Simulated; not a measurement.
# Li4O8Ga4, RPBE: a self-consistent calculation at fixed positions

Program: an electronic-structure code (development build), plane waves with its own PAW datasets. The cell matches entry 1526802 of the Crystallography Open Database, at 0.987 times its volume per atom.

## Input

Lengths are in Å, energies in eV and positions fractional. Keys for the starting density, mixing and convergence are left out.

```yaml
crystal:
  lattice:
    - [5.37089, 0.0, 0.0]
    - [0.0, 6.338546, 0.0]
    - [0.0, 0.0, 4.982633]
  atoms:
    - { symbol: Li, position: [0.418, 0.128, 0.51] }
    - { symbol: Li, position: [0.582, 0.872, 0.01] }
    - { symbol: Li, position: [0.082, 0.628, 0.01] }
    - { symbol: Li, position: [0.918, 0.372, 0.51] }
    - { symbol: O, position: [0.0682, 0.1117, 0.3695] }
    - { symbol: O, position: [0.9318, 0.8883, 0.8695] }
    - { symbol: O, position: [0.4318, 0.6117, 0.8695] }
    - { symbol: O, position: [0.5682, 0.3883, 0.3695] }
    - { symbol: Ga, position: [0.08226, 0.12627, 0.0] }
    - { symbol: Ga, position: [0.91774, 0.87373, 0.5] }
    - { symbol: Ga, position: [0.41774, 0.62627, 0.5] }
    - { symbol: Ga, position: [0.58226, 0.37373, 0.0] }
    - { symbol: O, position: [0.4069, 0.1376, 0.8937] }
    - { symbol: O, position: [0.5931, 0.8624, 0.3937] }
    - { symbol: O, position: [0.0931, 0.6376, 0.3937] }
    - { symbol: O, position: [0.9069, 0.3624, 0.8937] }
kpoints:
  mp_grid: { grid: [4, 3, 4], shift: [0.5, 0.0, 0.5] }
magnetization:
  spin_polarized: false
scf:
  occupations: { method: fermi_dirac, width: 0.0356 }
  lower_state_search: "off"
hamiltonian:
  pseudopotentials: { kind: paw }
  xc: rpbe
basis:
  ecutwfc: 420
```

## Result

- Free energy: -20541.3883 eV per cell, -1283.8368 eV per atom (its zero depends on the PAW datasets)
- Energy extrapolated to zero smearing: -20541.3883 eV per cell
- Valence electrons: 112
- k-points at the start of the run: 8
- Spin: not polarised

Electrons near each atom are the smooth valence density's integral over a sphere (radii in Å: Li 1.40, O 0.95, Ga 1.40). The spheres may overlap, only waves up to 11 Å⁻¹ are summed, and the values aren't ionic charges.

| Atom | Electrons |
|---|---|
| Li 1 | 3.67 |
| Li 2 | 3.67 |
| Li 3 | 3.67 |
| Li 4 | 3.67 |
| O 5 | 5.79 |
| O 6 | 5.79 |
| O 7 | 5.79 |
| O 8 | 5.79 |
| Ga 9 | 13.51 |
| Ga 10 | 13.51 |
| Ga 11 | 13.51 |
| Ga 12 | 13.51 |
| O 13 | 5.80 |
| O 14 | 5.80 |
| O 15 | 5.80 |
| O 16 | 5.80 |

Long-wave Fourier components of the smooth valence density, as its integral over the cell times exp(-iG·r), in electrons:

| h k l | d, Å | Re | Im |
|---|---|---|---|
| 1 1 0 | 4.098 | 23.0 | 0.00 |
| 1 -1 0 | 4.098 | 23.0 | 0.00 |
| 0 1 1 | 3.917 | 0.37 | -25.8 |
| 0 1 -1 | 3.917 | -0.37 | -25.8 |
| 0 2 0 | 3.169 | -0.71 | 0.00 |
| 1 1 1 | 3.165 | -0.07 | -11.3 |
| 1 1 -1 | 3.165 | 0.07 | -11.3 |
| 1 -1 1 | 3.165 | -0.07 | -11.3 |
| 1 -1 -1 | 3.165 | 0.07 | -11.3 |
| 1 2 0 | 2.729 | -36.9 | 0.00 |
| 1 -2 0 | 2.729 | 36.9 | 0.00 |
| 2 0 0 | 2.685 | 38.8 | 0.00 |
| 0 0 2 | 2.491 | 41.8 | 30.4 |
| 2 1 0 | 2.473 | -12.0 | 0.00 |

This state isn't known to be the ground state.
